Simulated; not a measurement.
# PbO6Li8, PBE: a self-consistent calculation at fixed positions

Program: an electronic-structure code (development build), plane waves with its own PAW datasets. The cell is strained, with displaced atoms. It was generated, and needn't be a real material.

## Input

Lengths are in Å, energies in eV and positions fractional. Keys for the starting density, mixing and convergence are left out.

```yaml
crystal:
  lattice:
    - [5.482746, 0.02456, 0.063757]
    - [-2.720104, 4.795017, -0.06467]
    - [0.045747, -3.240451, 5.165298]
  atoms:
    - { symbol: Pb, position: [0.012867, 0.026422, 0.000249] }
    - { symbol: O, position: [0.414569, 0.162163, 0.283123] }
    - { symbol: O, position: [0.100717, 0.483302, 0.247255] }
    - { symbol: O, position: [0.735929, 0.829439, 0.235684] }
    - { symbol: O, position: [0.638483, 0.877619, 0.758462] }
    - { symbol: O, position: [0.901941, 0.492373, 0.733104] }
    - { symbol: O, position: [0.234094, 0.167242, 0.768631] }
    - { symbol: Li, position: [0.330841, 0.707308, 0.077522] }
    - { symbol: Li, position: [0.656202, 0.301249, 0.959392] }
    - { symbol: Li, position: [0.502704, 0.627981, 0.38626] }
    - { symbol: Li, position: [0.782855, 0.267434, 0.361357] }
    - { symbol: Li, position: [0.111964, 0.906832, 0.355306] }
    - { symbol: Li, position: [0.518544, 0.415404, 0.673781] }
    - { symbol: Li, position: [0.265895, 0.774289, 0.653469] }
    - { symbol: Li, position: [0.888378, 0.133502, 0.620764] }
kpoints:
  mp_grid: { grid: [4, 5, 4], shift: [0.0, 0.0, 0.5] }
magnetization:
  spin_polarized: false
scf:
  occupations: { method: fermi_dirac }
  lower_state_search: "off"
hamiltonian:
  pseudopotentials: { kind: paw }
  xc: pbe
basis:
  ecutwfc: 420
```

## Result

- Free energy: -16957.8114 eV per cell, -1130.5208 eV per atom (its zero depends on the PAW datasets)
- Energy extrapolated to zero smearing: -16957.8114 eV per cell
- Valence electrons: 74
- k-points at the start of the run: 40
- Spin: not polarised

Electrons near each atom are the smooth valence density's integral over a sphere (radii in Å: Pb 1.40, O 0.95, Li 1.40). The spheres may overlap, only waves up to 11 Å⁻¹ are summed, and the values aren't ionic charges.

| Atom | Electrons |
|---|---|
| Pb 1 | 12.41 |
| O 2 | 5.68 |
| O 3 | 5.75 |
| O 4 | 5.68 |
| O 5 | 5.75 |
| O 6 | 5.68 |
| O 7 | 5.74 |
| Li 8 | 3.38 |
| Li 9 | 3.09 |
| Li 10 | 4.08 |
| Li 11 | 4.28 |
| Li 12 | 3.97 |
| Li 13 | 4.01 |
| Li 14 | 3.70 |
| Li 15 | 4.43 |

Long-wave Fourier components of the smooth valence density, as its integral over the cell times exp(-iG·r), in electrons:

| h k l | d, Å | Re | Im |
|---|---|---|---|
| 0 0 1 | 5.142 | 5.94 | -0.04 |
| 0 1 -1 | 4.607 | 6.18 | -1.36 |
| 1 0 0 | 4.584 | 7.63 | 0.73 |
| 1 -1 0 | 4.500 | 7.79 | 2.58 |
| 1 -1 1 | 4.090 | 9.90 | 1.96 |
| 0 1 0 | 4.054 | 9.24 | -3.07 |
| 1 0 -1 | 4.039 | 10.6 | -2.01 |
| 0 1 -2 | 3.029 | 1.78 | -3.17 |
| 1 0 1 | 3.022 | 3.86 | 0.19 |
| 1 -1 -1 | 2.953 | 5.16 | 0.49 |
| 1 1 -1 | 2.778 | -4.95 | -0.65 |
| 1 -2 1 | 2.756 | -11.0 | 1.68 |
| 2 -1 0 | 2.741 | -6.80 | 0.90 |
| 1 -1 2 | 2.619 | 8.54 | 1.74 |

This state isn't known to be the ground state.
